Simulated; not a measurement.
# Cr2Ce2S4O2, r2SCAN +U: a self-consistent calculation at fixed positions

Program: an electronic-structure code (development build), plane waves with its own PAW datasets. The cell is strained, with displaced atoms. It was generated, and needn't be a real material.

## Input

Lengths are in Å, energies in eV and positions fractional. Keys for the starting density, mixing and convergence are left out.

```yaml
crystal:
  lattice:
    - [-0.008042, 0.004489, 3.679576]
    - [-0.011855, -7.913092, -0.00966]
    - [5.728008, 0.017831, 1.827281]
  atoms:
    - { symbol: Cr, position: [0.505201, 0.505307, 0.991628] }
    - { symbol: Cr, position: [0.991183, 0.995043, 0.999698] }
    - { symbol: Ce, position: [0.274606, 0.791075, 0.466352] }
    - { symbol: Ce, position: [0.734226, 0.199415, 0.542115] }
    - { symbol: S, position: [0.53662, 0.815987, 0.924604] }
    - { symbol: S, position: [0.457326, 0.203136, 0.081635] }
    - { symbol: O, position: [0.845666, 0.940975, 0.323131] }
    - { symbol: O, position: [0.177598, 0.059163, 0.673263] }
    - { symbol: S, position: [0.872404, 0.526405, 0.270265] }
    - { symbol: S, position: [0.129937, 0.466126, 0.737348] }
kpoints:
  mp_grid: { grid: [5, 3, 3], shift: [0.5, 0.0, 0.0] }
magnetization:
  spin_polarized: true
scf:
  occupations: { method: gaussian, width: 0.2678 }
hamiltonian:
  pseudopotentials: { kind: paw }
  xc: r2scan
  hubbard:
    projectors: atomic
    sites:
      - { species: Ce, l: f, u_eff: 2.47 }
      - { species: Cr, l: d, u_eff: 4.08 }
basis:
  ecutwfc: 500
```

## Result

- Free energy: -24715.7831 eV per cell, -2471.5783 eV per atom (its zero depends on the PAW datasets)
- Energy extrapolated to zero smearing: -24715.7721 eV per cell
- Valence electrons: 88
- k-points at the start of the run: 23
- Spin: collinear
- Total spin moment of the cell: about 8.0 μB

Electrons near each atom are the smooth valence density's integral over a sphere (radii in Å: Cr 1.40, Ce 1.40, S 1.32, O 0.95). The spheres may overlap, only waves up to 11 Å⁻¹ are summed, and the values aren't ionic charges. The spin moments are the program's own, from other spheres that don't overlap.

| Atom | Electrons | Spin moment, μB |
|---|---|---|
| Cr 1 | 13.37 | 3.03 |
| Cr 2 | 13.77 | 2.52 |
| Ce 3 | 9.33 | 0.94 |
| Ce 4 | 9.37 | 0.91 |
| S 5 | 5.52 | -0.15 |
| S 6 | 5.44 | -0.18 |
| O 7 | 5.81 | -0.02 |
| O 8 | 5.83 | -0.02 |
| S 9 | 5.46 | -0.15 |
| S 10 | 5.51 | -0.14 |

Long-wave Fourier components of the smooth valence density, as the integral over the cell of the density times exp(-iG·r), in electrons:

| h k l | d, Å | Re | Im |
|---|---|---|---|
| 0 1 0 | 7.913 | 9.71 | 0.51 |
| 0 0 1 | 5.732 | 9.65 | 0.90 |
| 0 1 -1 | 4.651 | -10.1 | 0.68 |
| 0 1 1 | 4.633 | -0.53 | 0.24 |
| 0 2 0 | 3.957 | 19.5 | 0.28 |
| 1 0 0 | 3.508 | 1.69 | 0.42 |
| 1 0 1 | 3.499 | 1.96 | -0.02 |
| 0 2 -1 | 3.263 | 17.1 | 0.48 |
| 0 2 1 | 3.250 | 23.2 | 1.63 |
| 1 -1 0 | 3.208 | 12.9 | 0.35 |
| 1 1 0 | 3.206 | 21.9 | 0.18 |
| 1 -1 1 | 3.204 | 22.6 | -0.09 |
| 1 1 1 | 3.196 | 13.4 | 0.55 |
| 0 0 2 | 2.866 | 18.3 | 0.61 |

This state isn't known to be the ground state. An open f shell has many self-consistent states, and a run often ends in a higher one.
